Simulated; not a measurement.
# Mo2InO8Rb, a composed functional +U: a self-consistent calculation at fixed positions

Program: an electronic-structure code (development build), plane waves with its own PAW datasets. The cell is strained, with displaced atoms. It was generated, and needn't be a real material.

## Input

Lengths are in Å, energies in eV and positions fractional. Keys for the starting density, mixing and convergence are left out.

```yaml
crystal:
  lattice:
    - [5.699663, -0.232196, 0.082456]
    - [-3.050919, 5.395318, 0.011237]
    - [0.108055, 0.079389, 7.522246]
  atoms:
    - { symbol: Mo, position: [0.325518, 0.664997, 0.254012] }
    - { symbol: Mo, position: [0.649904, 0.33252, 0.768113] }
    - { symbol: In, position: [0.004946, 0.003249, 0.998042] }
    - { symbol: O, position: [0.319979, 0.659967, 0.496323] }
    - { symbol: O, position: [0.663961, 0.338762, 0.502369] }
    - { symbol: Rb, position: [0.002027, 0.000655, 0.498558] }
    - { symbol: O, position: [0.151764, 0.308769, 0.156367] }
    - { symbol: O, position: [0.684071, 0.854257, 0.17202] }
    - { symbol: O, position: [0.165236, 0.865253, 0.16595] }
    - { symbol: O, position: [0.290978, 0.154758, 0.828412] }
    - { symbol: O, position: [0.856139, 0.699192, 0.826671] }
    - { symbol: O, position: [0.855624, 0.140691, 0.835106] }
kpoints:
  mp_grid: { grid: [4, 4, 3], shift: [0.5, 0.0, 0.0] }
magnetization:
  spin_polarized: false
scf:
  occupations: { method: fermi_dirac }
  lower_state_search: "off"
hamiltonian:
  pseudopotentials: { kind: paw }
  xc: { exchange: { slater: 0.26, b88: 0.74 }, correlation: lyp }
  hubbard:
    projectors: all-electron-ortho-atomic
    sites: [{ species: Mo, l: d, u_eff: 2.8 }]
basis:
  ecutwfc: 420
```

## Result

- Free energy: -23147.3978 eV per cell, -1928.9498 eV per atom (its zero depends on the PAW datasets)
- Energy extrapolated to zero smearing: -23147.3977 eV per cell
- Valence electrons: 98
- k-points at the start of the run: 24
- Spin: not polarised

Electrons near each atom are the smooth valence density's integral over a sphere (radii in Å: Mo 1.40, In 1.40, O 0.95, Rb 1.40). The spheres may overlap, only waves up to 11 Å⁻¹ are summed, and the values aren't ionic charges.

| Atom | Electrons |
|---|---|
| Mo 1 | 13.08 |
| Mo 2 | 12.84 |
| In 3 | 12.52 |
| O 4 | 5.56 |
| O 5 | 5.43 |
| Rb 6 | 7.46 |
| O 7 | 5.60 |
| O 8 | 5.73 |
| O 9 | 5.62 |
| O 10 | 5.84 |
| O 11 | 5.59 |
| O 12 | 5.60 |

Eigenvalues of the Hubbard occupation matrices (for one spin):

- Mo 1 4d: 0.38 0.39 0.40 0.42 0.42
- Mo 2 4d: 0.38 0.40 0.40 0.41 0.43

Long-wave Fourier components of the smooth valence density, as its integral over the cell times exp(-iG·r), in electrons:

| h k l | d, Å | Re | Im |
|---|---|---|---|
| 0 0 1 | 7.519 | 10.5 | 0.21 |
| 0 1 0 | 5.266 | 10.2 | -0.57 |
| 1 -1 0 | 5.177 | 10.7 | -0.25 |
| 1 0 0 | 4.845 | 9.48 | -2.33 |
| 0 1 1 | 4.359 | 36.4 | -1.92 |
| 1 -1 1 | 4.297 | 36.4 | 2.49 |
| 0 1 -1 | 4.269 | -9.58 | -1.85 |
| 1 -1 -1 | 4.231 | -10.7 | -2.80 |
| 1 0 1 | 4.141 | -9.96 | 0.69 |
| 1 0 -1 | 4.008 | 34.3 | -0.06 |
| 0 0 2 | 3.759 | -8.97 | 2.34 |
| 1 -2 0 | 3.099 | 28.1 | 2.63 |
| 0 1 2 | 3.092 | 15.9 | -1.74 |
| 1 -1 2 | 3.066 | 16.4 | 0.48 |

This state isn't known to be the ground state.
